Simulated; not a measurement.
# NdIr3, PBE +U: a self-consistent calculation at fixed positions

Program: an electronic-structure code (development build), plane waves with its own PAW datasets. The cell matches entry 1537687 of the Crystallography Open Database, at 0.984 times its volume per atom.

## Input

Lengths are in Å, energies in eV and positions fractional. Keys for the starting density, mixing and convergence are left out.

```yaml
crystal:
  lattice:
    - [3.8147224, 0.0, 0.0]
    - [0.0, 3.8147224, 0.0]
    - [0.0, 0.0, 3.8147224]
  atoms:
    - { symbol: Nd, position: [0.0, 0.0, 0.0], spin: 3.0 }
    - { symbol: Ir, position: [0.0, 0.5, 0.5], spin: 1.0 }
    - { symbol: Ir, position: [0.5, 0.0, 0.5], spin: 1.0 }
    - { symbol: Ir, position: [0.5, 0.5, 0.0], spin: 1.0 }
kpoints:
  mp_grid: { grid: [5, 5, 5], shift: [0.5, 0.5, 0.5] }
magnetization:
  spin_polarized: true
scf:
  occupations: { method: fermi_dirac, width: 0.1148 }
hamiltonian:
  pseudopotentials: { kind: paw }
  xc: pbe
  hubbard:
    projectors: all-electron-ortho-atomic
    sites: [{ species: Nd, l: f, u_eff: 3.05 }]
basis:
  ecutwfc: 420
```

## Result

- Free energy: -43134.6201 eV per cell, -10783.6550 eV per atom (its zero depends on the PAW datasets)
- Energy extrapolated to zero smearing: -43134.5609 eV per cell
- Valence electrons: 65
- k-points at the start of the run: 63 (the crystal's symmetry wasn't imposed)
- Spin: collinear
- Total spin moment of the cell: about 2.9 μB

Electrons near each atom are the smooth valence density's integral over a sphere (radii in Å: Nd 1.40, Ir 1.40). The spheres may overlap, only waves up to 11 Å⁻¹ are summed, and the values aren't ionic charges. The spin moments are the program's own, from other spheres that don't overlap.

| Atom | Electrons | Spin moment, μB |
|---|---|---|
| Nd 1 | 12.57 | 2.84 |
| Ir 2 | 16.52 | -0.03 |
| Ir 3 | 16.52 | -0.03 |
| Ir 4 | 16.52 | -0.03 |

Eigenvalues of the Hubbard occupation matrices (spin up; spin down):

- Nd 1 4f: 0.03 0.06 0.06 0.06 0.95 0.95 0.98; 0.02 0.02 0.02 0.02 0.04 0.04 0.04

Long-wave Fourier components of the smooth valence density, as the integral over the cell of the density times exp(-iG·r), in electrons:

| h k l | d, Å | Re | Im |
|---|---|---|---|
| 0 0 1 | 3.815 | -3.42 | 0.00 |
| 0 1 0 | 3.815 | -3.42 | 0.00 |
| 1 0 0 | 3.815 | -3.42 | 0.00 |
| 0 1 1 | 2.697 | -3.23 | 0.00 |
| 0 1 -1 | 2.697 | -3.23 | 0.00 |
| 1 0 1 | 2.697 | -3.23 | 0.00 |
| 1 0 -1 | 2.697 | -3.23 | 0.00 |
| 1 1 0 | 2.697 | -3.23 | 0.00 |
| 1 -1 0 | 2.697 | -3.23 | 0.00 |
| 1 1 1 | 2.202 | 24.0 | 0.00 |
| 1 1 -1 | 2.202 | 24.0 | 0.00 |
| 1 -1 1 | 2.202 | 24.0 | 0.00 |
| 1 -1 -1 | 2.202 | 24.0 | 0.00 |
| 0 0 2 | 1.907 | 18.2 | 0.00 |

This state isn't known to be the ground state. An open f shell has many self-consistent states, and a run often ends in a higher one.
